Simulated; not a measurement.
# DyMn2Si2, PBE +U: a self-consistent calculation at fixed positions

Program: an electronic-structure code (development build), plane waves with its own PAW datasets. The cell is a known structure type with other elements put in, at an estimated volume. It was generated, and needn't be a real material.

## Input

Lengths are in Å, energies in eV and positions fractional. Keys for the starting density, mixing and convergence are left out.

```yaml
crystal:
  lattice:
    - [0.0, 4.0033581, 0.0]
    - [4.0033581, 0.0, 0.0]
    - [2.00167855, 2.00167855, -5.25216677]
  atoms:
    - { symbol: Dy, position: [0.0, 0.0, 0.0] }
    - { symbol: Mn, position: [0.75, 0.25, 0.5] }
    - { symbol: Mn, position: [0.25, 0.75, 0.5] }
    - { symbol: Si, position: [0.3799, 0.3799, 0.2402] }
    - { symbol: Si, position: [0.6201, 0.6201, 0.7598] }
kpoints:
  mp_grid: { grid: [5, 5, 4], shift: [0.0, 0.0, 0.5] }
magnetization:
  spin_polarized: true
scf:
  occupations: { method: gaussian, width: 0.071 }
hamiltonian:
  pseudopotentials: { kind: paw }
  xc: pbe
  hubbard:
    projectors: all-electron-ortho-atomic
    sites:
      - { species: Dy, l: f, u_eff: 6.05 }
      - { species: Mn, l: d, u_eff: 6.91 }
basis:
  ecutwfc: 420
```

## Result

- Free energy: -19670.0497 eV per cell, -3934.0099 eV per atom (its zero depends on the PAW datasets)
- Energy extrapolated to zero smearing: -19670.0483 eV per cell
- Valence electrons: 58
- k-points at the start of the run: 50 (the crystal's symmetry wasn't imposed)
- Spin: collinear
- Total spin moment of the cell: about -3.2 μB

Electrons near each atom are the smooth valence density's integral over a sphere (radii in Å: Dy 1.40, Mn 1.40, Si 1.40). The spheres may overlap, only waves up to 11 Å⁻¹ are summed, and the values aren't ionic charges. The spin moments are the program's own, from other spheres that don't overlap.

| Atom | Electrons | Spin moment, μB |
|---|---|---|
| Dy 1 | 17.75 | 5.14 |
| Mn 2 | 14.49 | -4.07 |
| Mn 3 | 14.49 | -4.07 |
| Si 4 | 3.74 | 0.12 |
| Si 5 | 3.74 | 0.12 |

Long-wave Fourier components of the smooth valence density, as its integral over the cell times exp(-iG·r), in electrons:

| h k l | d, Å | Re | Im |
|---|---|---|---|
| 0 0 1 | 5.252 | -9.07 | 0.00 |
| 0 1 0 | 3.741 | 11.7 | 0.00 |
| 1 0 0 | 3.741 | 11.7 | 0.00 |
| 0 1 1 | 3.741 | 11.7 | 0.00 |
| 1 0 1 | 3.741 | 11.7 | 0.00 |
| 1 -1 0 | 2.831 | -6.15 | 0.00 |
| 1 1 1 | 2.831 | -6.15 | 0.00 |
| 0 1 -1 | 2.636 | 12.2 | 0.00 |
| 1 0 -1 | 2.636 | 12.2 | 0.00 |
| 0 1 2 | 2.636 | 12.2 | 0.00 |
| 1 0 2 | 2.636 | 12.2 | 0.00 |
| 0 0 2 | 2.626 | 28.6 | 0.00 |
| 1 1 0 | 2.492 | 28.9 | 0.00 |
| 1 -1 1 | 2.492 | 28.9 | 0.00 |

This state isn't known to be the ground state. An open f shell has many self-consistent states, and a run often ends in a higher one.
